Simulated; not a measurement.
# SeEu2Cl6, PBE: a self-consistent calculation at fixed positions

Program: an electronic-structure code (development build), plane waves with its own PAW datasets. The cell is a known structure type with other elements put in, then strained and with its atoms displaced. It was generated, and needn't be a real material.

## Input

Lengths are in Å, energies in eV and positions fractional. Keys for the starting density, mixing and convergence are left out.

```yaml
crystal:
  lattice:
    - [-0.108166, 4.812235, 4.556788]
    - [4.801941, -0.120822, 4.569443]
    - [4.91045, 4.933399, -0.229331]
  atoms:
    - { symbol: Se, position: [0.993261, 0.996614, 0.998986] }
    - { symbol: Eu, position: [0.247226, 0.259865, 0.25773] }
    - { symbol: Eu, position: [0.742831, 0.774522, 0.746961] }
    - { symbol: Cl, position: [0.760952, 0.263811, 0.231299] }
    - { symbol: Cl, position: [0.2554, 0.752394, 0.230726] }
    - { symbol: Cl, position: [0.239817, 0.746936, 0.763253] }
    - { symbol: Cl, position: [0.769294, 0.232708, 0.780122] }
    - { symbol: Cl, position: [0.258088, 0.221969, 0.75906] }
    - { symbol: Cl, position: [0.805025, 0.711694, 0.237612] }
kpoints:
  mp_grid: { grid: [3, 3, 3], shift: [0.5, 0.0, 0.5] }
magnetization:
  spin_polarized: false
scf:
  occupations: { method: fermi_dirac }
  lower_state_search: "off"
hamiltonian:
  pseudopotentials: { kind: paw }
  xc: pbe
basis:
  ecutwfc: 420
```

## Result

- Free energy: -29472.3748 eV per cell, -3274.7083 eV per atom (its zero depends on the PAW datasets)
- Energy extrapolated to zero smearing: -29471.4121 eV per cell
- Valence electrons: 92
- k-points at the start of the run: 14
- Spin: not polarised

Electrons near each atom are the smooth valence density's integral over a sphere (radii in Å: Se 1.40, Eu 1.40, Cl 1.28). The spheres may overlap, only waves up to 11 Å⁻¹ are summed, and the values aren't ionic charges.

| Atom | Electrons |
|---|---|
| Se 1 | 15.46 |
| Eu 2 | 14.69 |
| Eu 3 | 14.69 |
| Cl 4 | 6.25 |
| Cl 5 | 6.23 |
| Cl 6 | 6.27 |
| Cl 7 | 6.31 |
| Cl 8 | 6.27 |
| Cl 9 | 6.29 |

Long-wave Fourier components of the smooth valence density, as its integral over the cell times exp(-iG·r), in electrons:

| h k l | d, Å | Re | Im |
|---|---|---|---|
| 0 0 1 | 5.764 | 16.8 | 0.02 |
| 0 1 0 | 5.590 | 14.8 | 0.18 |
| 1 0 0 | 5.572 | 16.4 | 0.13 |
| 1 1 1 | 5.403 | 15.6 | 0.81 |
| 1 0 1 | 4.928 | -1.65 | -0.51 |
| 0 1 1 | 4.907 | -2.13 | 6.31 |
| 1 1 0 | 4.670 | -1.59 | 2.01 |
| 1 -1 0 | 3.480 | 24.2 | 0.81 |
| 0 1 -1 | 3.478 | 25.4 | -4.62 |
| 1 1 2 | 3.474 | 25.3 | -0.41 |
| 1 0 -1 | 3.462 | 25.4 | 2.98 |
| 1 2 1 | 3.309 | 24.2 | -4.73 |
| 2 1 1 | 3.308 | 24.9 | 2.37 |
| 1 0 2 | 3.011 | 10.8 | 1.02 |

This state isn't known to be the ground state.
